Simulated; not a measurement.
# SeSRb4, r2SCAN: a self-consistent calculation at fixed positions

Program: an electronic-structure code (development build), plane waves with its own PAW datasets. The cell is a crystal's, with a point defect. It was generated, and needn't be a real material.

## Input

Lengths are in Å, energies in eV and positions fractional. Keys for the starting density, mixing and convergence are left out.

```yaml
crystal:
  lattice:
    - [-3.971202, -0.035985, 3.911881]
    - [3.993008, -0.009591, 3.933687]
    - [0.026395, 7.804128, -0.045576]
  atoms:
    - { symbol: Se, position: [0.996062, 0.050376, 0.989906] }
    - { symbol: S, position: [0.516934, 0.529344, 0.525206] }
    - { symbol: Rb, position: [0.996846, 0.49764, 0.239356] }
    - { symbol: Rb, position: [0.525071, 0.002843, 0.745876] }
    - { symbol: Rb, position: [0.993539, 0.509281, 0.72173] }
    - { symbol: Rb, position: [0.475041, 0.974612, 0.235965] }
kpoints:
  mp_grid: { grid: [3, 3, 3], shift: [0.5, 0.0, 0.5] }
magnetization:
  spin_polarized: false
scf:
  occupations: { method: fermi_dirac }
  lower_state_search: "off"
hamiltonian:
  pseudopotentials: { kind: paw }
  xc: r2scan
basis:
  ecutwfc: 500
```

## Result

- Free energy: -19502.9808 eV per cell, -3250.4968 eV per atom (its zero depends on the PAW datasets)
- Energy extrapolated to zero smearing: -19502.9808 eV per cell
- Valence electrons: 58
- k-points at the start of the run: 14
- Spin: not polarised

Electrons near each atom are the smooth valence density's integral over a sphere (radii in Å: Se 1.40, S 1.32, Rb 1.40). The spheres may overlap, only waves up to 11 Å⁻¹ are summed, and the values aren't ionic charges.

| Atom | Electrons |
|---|---|
| Se 1 | 15.05 |
| S 2 | 5.26 |
| Rb 3 | 7.48 |
| Rb 4 | 7.49 |
| Rb 5 | 7.49 |
| Rb 6 | 7.47 |

Long-wave Fourier components of the smooth valence density, as its integral over the cell times exp(-iG·r), in electrons:

| h k l | d, Å | Re | Im |
|---|---|---|---|
| 0 0 1 | 7.804 | 9.32 | 1.85 |
| 0 1 0 | 5.604 | 8.64 | -2.32 |
| 1 0 0 | 5.573 | 9.53 | 1.33 |
| 1 0 -1 | 4.564 | 19.3 | -0.32 |
| 0 1 -1 | 4.560 | 17.8 | -5.39 |
| 0 1 1 | 4.544 | 19.3 | -4.80 |
| 1 0 1 | 4.508 | 15.0 | -0.26 |
| 1 -1 0 | 3.982 | -6.04 | 4.81 |
| 1 1 0 | 3.922 | -5.63 | -5.60 |
| 0 0 2 | 3.902 | -5.06 | -3.46 |
| 1 -1 -1 | 3.557 | 8.74 | 2.47 |
| 1 -1 1 | 3.537 | 7.70 | 5.20 |
| 1 1 -1 | 3.521 | 10.8 | -3.78 |
| 1 1 1 | 3.488 | 6.24 | -1.55 |

This state isn't known to be the ground state.
